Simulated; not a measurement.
# Ge2Pd4O8, a composed functional: a self-consistent calculation at fixed positions

Program: an electronic-structure code (development build), plane waves with its own PAW datasets. The cell is a known structure type with other elements put in, at an estimated volume. It was generated, and needn't be a real material.

## Input

Lengths are in Å, energies in eV and positions fractional. Keys for the starting density, mixing and convergence are left out.

```yaml
crystal:
  lattice:
    - [0.0, 5.73470904, 0.0]
    - [5.73470904, 0.0, 0.0]
    - [2.86735452, 2.86735452, -4.57148131]
  atoms:
    - { symbol: Ge, position: [0.375, 0.125, 0.75] }
    - { symbol: Ge, position: [0.625, 0.875, 0.25] }
    - { symbol: Pd, position: [0.5, 0.5, 0.0] }
    - { symbol: Pd, position: [0.0, 0.5, 0.5] }
    - { symbol: Pd, position: [0.0, 0.5, 0.0] }
    - { symbol: Pd, position: [0.0, 0.0, 0.5] }
    - { symbol: O, position: [0.3447, 0.4758, 0.3436] }
    - { symbol: O, position: [0.9758, 0.3117, 0.8436] }
    - { symbol: O, position: [0.8117, 0.1806, 0.3436] }
    - { symbol: O, position: [0.6806, 0.8447, 0.8436] }
    - { symbol: O, position: [0.6553, 0.5242, 0.6564] }
    - { symbol: O, position: [0.0242, 0.6883, 0.1564] }
    - { symbol: O, position: [0.1883, 0.8194, 0.6564] }
    - { symbol: O, position: [0.3194, 0.1553, 0.1564] }
kpoints:
  mp_grid: { grid: [4, 4, 4], shift: [0.0, 0.0, 0.0] }
magnetization:
  spin_polarized: false
scf:
  occupations: { method: fermi_dirac, width: 0.0122 }
  lower_state_search: "off"
hamiltonian:
  pseudopotentials: { kind: paw }
  xc: { exchange: { rpbe: 0.24, b88: 0.76 }, correlation: vwn5 }
basis:
  ecutwfc: 420
```

## Result

- Free energy: -41432.6781 eV per cell, -2959.4770 eV per atom (its zero depends on the PAW datasets)
- Energy extrapolated to zero smearing: -41432.6739 eV per cell
- Valence electrons: 148
- k-points at the start of the run: 14
- Spin: not polarised

Electrons near each atom are the smooth valence density's integral over a sphere (radii in Å: Ge 1.40, Pd 1.40, O 0.95). The spheres may overlap, only waves up to 11 Å⁻¹ are summed, and the values aren't ionic charges.

| Atom | Electrons |
|---|---|
| Ge 1 | 12.38 |
| Ge 2 | 12.38 |
| Pd 3 | 19.19 |
| Pd 4 | 19.19 |
| Pd 5 | 19.19 |
| Pd 6 | 19.19 |
| O 7 | 5.92 |
| O 8 | 5.92 |
| O 9 | 5.92 |
| O 10 | 5.92 |
| O 11 | 5.92 |
| O 12 | 5.92 |
| O 13 | 5.92 |
| O 14 | 5.92 |

Long-wave Fourier components of the smooth valence density, as its integral over the cell times exp(-iG·r), in electrons:

| h k l | d, Å | Re | Im |
|---|---|---|---|
| 0 1 0 | 4.858 | -17.4 | 0.00 |
| 0 1 1 | 4.858 | -17.4 | 0.00 |
| 1 0 0 | 4.858 | 17.4 | 0.00 |
| 1 0 1 | 4.858 | -17.4 | 0.00 |
| 1 1 0 | 3.034 | -17.3 | 0.00 |
| 1 1 2 | 3.034 | 17.3 | 0.00 |
| 1 -1 1 | 3.034 | 17.3 | 0.00 |
| 1 -1 -1 | 3.034 | -17.3 | 0.00 |
| 0 2 1 | 2.867 | -2.94 | 0.00 |
| 2 0 1 | 2.867 | 2.94 | 0.00 |
| 0 1 2 | 2.691 | -23.8 | 0.00 |
| 0 1 -1 | 2.691 | -23.8 | 0.00 |
| 1 0 2 | 2.691 | 23.8 | 0.00 |
| 1 0 -1 | 2.691 | -23.8 | 0.00 |

This state isn't known to be the ground state.
